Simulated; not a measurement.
# BrErO4Bi2, r2SCAN: a self-consistent calculation at fixed positions

Program: an electronic-structure code (development build), plane waves with its own PAW datasets. The cell is a known structure type with other elements put in, at an estimated volume. It was generated, and needn't be a real material.

## Input

Lengths are in Å, energies in eV and positions fractional. Keys for the starting density, mixing and convergence are left out.

```yaml
crystal:
  lattice:
    - [3.911859, 0.0, 0.0]
    - [0.0, 3.911859, 0.0]
    - [0.0, 0.0, 9.247683]
  atoms:
    - { symbol: Br, position: [0.0, 0.0, 0.5] }
    - { symbol: Er, position: [0.0, 0.0, 0.0] }
    - { symbol: O, position: [0.5, 0.0, 0.85] }
    - { symbol: O, position: [0.0, 0.5, 0.85] }
    - { symbol: O, position: [0.5, 0.0, 0.15] }
    - { symbol: O, position: [0.0, 0.5, 0.15] }
    - { symbol: Bi, position: [0.5, 0.5, 0.728] }
    - { symbol: Bi, position: [0.5, 0.5, 0.272] }
kpoints:
  mp_grid: { grid: [5, 5, 2], shift: [0.5, 0.5, 0.5] }
magnetization:
  spin_polarized: false
scf:
  occupations: { method: fermi_dirac, width: 0.0247 }
  lower_state_search: standard
hamiltonian:
  pseudopotentials: { kind: paw }
  xc: r2scan
basis:
  ecutwfc: 500
```

## Result

- Free energy: -41991.5257 eV per cell, -5248.9407 eV per atom (its zero depends on the PAW datasets)
- Energy extrapolated to zero smearing: -41991.5068 eV per cell
- Valence electrons: 83
- k-points at the start of the run: 6
- Spin: not polarised

Electrons near each atom are the smooth valence density's integral over a sphere (radii in Å: Br 1.40, Er 1.40, O 0.95, Bi 1.40). The spheres may overlap, only waves up to 11 Å⁻¹ are summed, and the values aren't ionic charges.

| Atom | Electrons |
|---|---|
| Br 1 | 6.10 |
| Er 2 | 19.89 |
| O 3 | 5.70 |
| O 4 | 5.70 |
| O 5 | 5.70 |
| O 6 | 5.70 |
| Bi 7 | 12.66 |
| Bi 8 | 12.66 |

Long-wave Fourier components of the smooth valence density, as its integral over the cell times exp(-iG·r), in electrons:

| h k l | d, Å | Re | Im |
|---|---|---|---|
| 0 0 1 | 9.248 | 24.3 | 0.00 |
| 0 0 2 | 4.624 | -4.92 | 0.00 |
| 0 1 0 | 3.912 | 1.38 | 0.00 |
| 1 0 0 | 3.912 | 1.38 | 0.00 |
| 0 1 1 | 3.603 | 14.9 | 0.00 |
| 0 1 -1 | 3.603 | 14.9 | 0.00 |
| 1 0 1 | 3.603 | 14.9 | 0.00 |
| 1 0 -1 | 3.603 | 14.9 | 0.00 |
| 0 0 3 | 3.083 | 0.67 | 0.00 |
| 0 1 2 | 2.986 | 32.3 | 0.00 |
| 0 1 -2 | 2.986 | 32.3 | 0.00 |
| 1 0 2 | 2.986 | 32.3 | 0.00 |
| 1 0 -2 | 2.986 | 32.3 | 0.00 |
| 1 1 0 | 2.766 | 13.3 | 0.00 |

This state isn't known to be the ground state.
